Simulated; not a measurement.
# V2Zn6, PBE: a self-consistent calculation at fixed positions

Program: an electronic-structure code (development build), plane waves with its own PAW datasets. The cell is strained, with displaced atoms. It was generated, and needn't be a real material.

## Input

Lengths are in Å, energies in eV and positions fractional. Keys for the starting density, mixing and convergence are left out.

```yaml
crystal:
  lattice:
    - [7.954699, 0.031741, 0.019446]
    - [0.015871, 3.883637, 0.047748]
    - [0.009723, 0.047748, 3.964555]
  atoms:
    - { symbol: V, position: [0.00043, 0.033672, 0.994729] }
    - { symbol: V, position: [0.494533, 0.991165, 0.004057] }
    - { symbol: Zn, position: [0.011612, 0.507345, 0.49331] }
    - { symbol: Zn, position: [0.495954, 0.494066, 0.525026] }
    - { symbol: Zn, position: [0.250615, 0.998237, 0.496872] }
    - { symbol: Zn, position: [0.748624, 0.010675, 0.476824] }
    - { symbol: Zn, position: [0.248245, 0.534403, 0.005205] }
    - { symbol: Zn, position: [0.763693, 0.47269, 0.0078] }
kpoints:
  mp_grid: { grid: [3, 5, 5], shift: [0.5, 0.0, 0.5] }
magnetization:
  spin_polarized: false
scf:
  occupations: { method: cold, width: 0.2211 }
  lower_state_search: "off"
hamiltonian:
  pseudopotentials: { kind: paw }
  xc: pbe
basis:
  ecutwfc: 420
```

## Result

- Free energy: -25738.8192 eV per cell, -3217.3524 eV per atom (its zero depends on the PAW datasets)
- Energy extrapolated to zero smearing: -25738.8337 eV per cell
- Valence electrons: 98
- k-points at the start of the run: 38
- Spin: not polarised

Electrons near each atom are the smooth valence density's integral over a sphere (radii in Å: V 1.40, Zn 1.40). The spheres may overlap, only waves up to 11 Å⁻¹ are summed, and the values aren't ionic charges.

| Atom | Electrons |
|---|---|
| V 1 | 11.97 |
| V 2 | 11.90 |
| Zn 3 | 11.35 |
| Zn 4 | 11.31 |
| Zn 5 | 11.37 |
| Zn 6 | 11.28 |
| Zn 7 | 11.39 |
| Zn 8 | 11.33 |

Long-wave Fourier components of the smooth valence density, as the integral over the cell of the density times exp(-iG·r), in electrons:

| h k l | d, Å | Re | Im |
|---|---|---|---|
| 1 0 0 | 7.954 | 0.94 | -1.60 |
| 2 0 0 | 3.977 | 0.57 | 1.07 |
| 0 0 1 | 3.964 | 0.75 | -1.20 |
| 0 1 0 | 3.883 | 0.60 | -1.56 |
| 1 0 1 | 3.554 | 2.24 | -0.71 |
| 1 0 -1 | 3.541 | -0.37 | 1.92 |
| 1 1 0 | 3.500 | 3.14 | -1.34 |
| 1 -1 0 | 3.478 | -5.41 | 2.30 |
| 2 0 1 | 2.814 | -0.37 | 5.58 |
| 0 1 1 | 2.808 | -0.39 | -2.06 |
| 2 0 -1 | 2.801 | -0.28 | -0.42 |
| 2 1 0 | 2.789 | -0.78 | -1.07 |
| 2 -1 0 | 2.767 | -1.41 | 1.06 |
| 0 1 -1 | 2.741 | -0.58 | 1.07 |

This state isn't known to be the ground state.
